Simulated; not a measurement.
# Zn2W2O8, r2SCAN with spin-orbit coupling: a self-consistent calculation at fixed positions

Program: an electronic-structure code (development build), plane waves with its own PAW datasets. The cell is strained, with displaced atoms. It was generated, and needn't be a real material.

## Input

Lengths are in Å, energies in eV and positions fractional. Keys for the starting density, mixing and convergence are left out.

```yaml
crystal:
  lattice:
    - [4.63263233, 0.00233144, -0.01769774]
    - [0.00284178, 5.64494016, -0.00184652]
    - [-0.0722681, -0.00161735, 4.85480582]
  atoms:
    - { symbol: Zn, position: [0.49224421, 0.6917068, 0.25517863] }
    - { symbol: Zn, position: [0.49659059, 0.31355717, 0.74555626] }
    - { symbol: W, position: [0.00241103, 0.18093475, 0.25938734] }
    - { symbol: W, position: [0.00121282, 0.81653606, 0.75614638] }
    - { symbol: O, position: [0.24905175, 0.35207911, 0.38656544] }
    - { symbol: O, position: [0.75927769, 0.36204209, 0.11081244] }
    - { symbol: O, position: [0.75132388, 0.63728428, 0.61909176] }
    - { symbol: O, position: [0.23930152, 0.64393062, 0.88205349] }
    - { symbol: O, position: [0.19899642, 0.89449762, 0.47558175] }
    - { symbol: O, position: [0.80227663, 0.89610015, 0.01933186] }
    - { symbol: O, position: [0.80036196, 0.11199044, 0.51818812] }
    - { symbol: O, position: [0.19875827, 0.10411242, 0.97996099] }
kpoints:
  mp_grid: { grid: [4, 3, 4], shift: [0.5, 0.0, 0.0] }
magnetization:
  noncollinear: true
  spin_orbit: true
scf:
  occupations: { method: fermi_dirac }
hamiltonian:
  pseudopotentials: { kind: paw_fr }
  xc: r2scan
basis:
  ecutwfc: 500
```

## Result

- Free energy: -31938.2053 eV per cell, -2661.5171 eV per atom (its zero depends on the PAW datasets)
- Energy extrapolated to zero smearing: -31938.2053 eV per cell
- Valence electrons: 100
- k-points at the start of the run: 24
- Spin: spinor wavefunctions, with every site's spin moment under 0.01 μB

Electrons near each atom are the smooth valence density's integral over a sphere (radii in Å: Zn 1.40, W 1.40, O 0.95). The spheres may overlap, only waves up to 11 Å⁻¹ are summed, and the values aren't ionic charges.

| Atom | Electrons |
|---|---|
| Zn 1 | 11.09 |
| Zn 2 | 11.14 |
| W 3 | 16.11 |
| W 4 | 16.09 |
| O 5 | 6.08 |
| O 6 | 5.96 |
| O 7 | 5.98 |
| O 8 | 6.11 |
| O 9 | 6.03 |
| O 10 | 6.09 |
| O 11 | 6.13 |
| O 12 | 6.03 |

Long-wave Fourier components of the smooth valence density, as its integral over the cell times exp(-iG·r), in electrons:

| h k l | d, Å | Re | Im |
|---|---|---|---|
| 0 1 0 | 5.645 | 4.88 | -0.11 |
| 0 0 1 | 4.854 | -0.70 | 0.15 |
| 1 0 0 | 4.632 | 7.88 | -0.89 |
| 0 1 -1 | 3.682 | 7.75 | 1.89 |
| 0 1 1 | 3.679 | -7.30 | 0.25 |
| 1 1 0 | 3.583 | 18.5 | -0.44 |
| 1 -1 0 | 3.579 | 17.8 | -0.41 |
| 1 0 -1 | 3.383 | 1.34 | 0.27 |
| 1 0 1 | 3.320 | 0.35 | 0.24 |
| 1 1 -1 | 2.903 | 27.2 | 0.93 |
| 1 -1 -1 | 2.900 | -28.0 | -1.11 |
| 1 1 1 | 2.862 | -27.9 | 0.52 |
| 1 -1 1 | 2.862 | 27.1 | -0.34 |
| 0 2 0 | 2.822 | -20.3 | 0.12 |

This state isn't known to be the ground state.
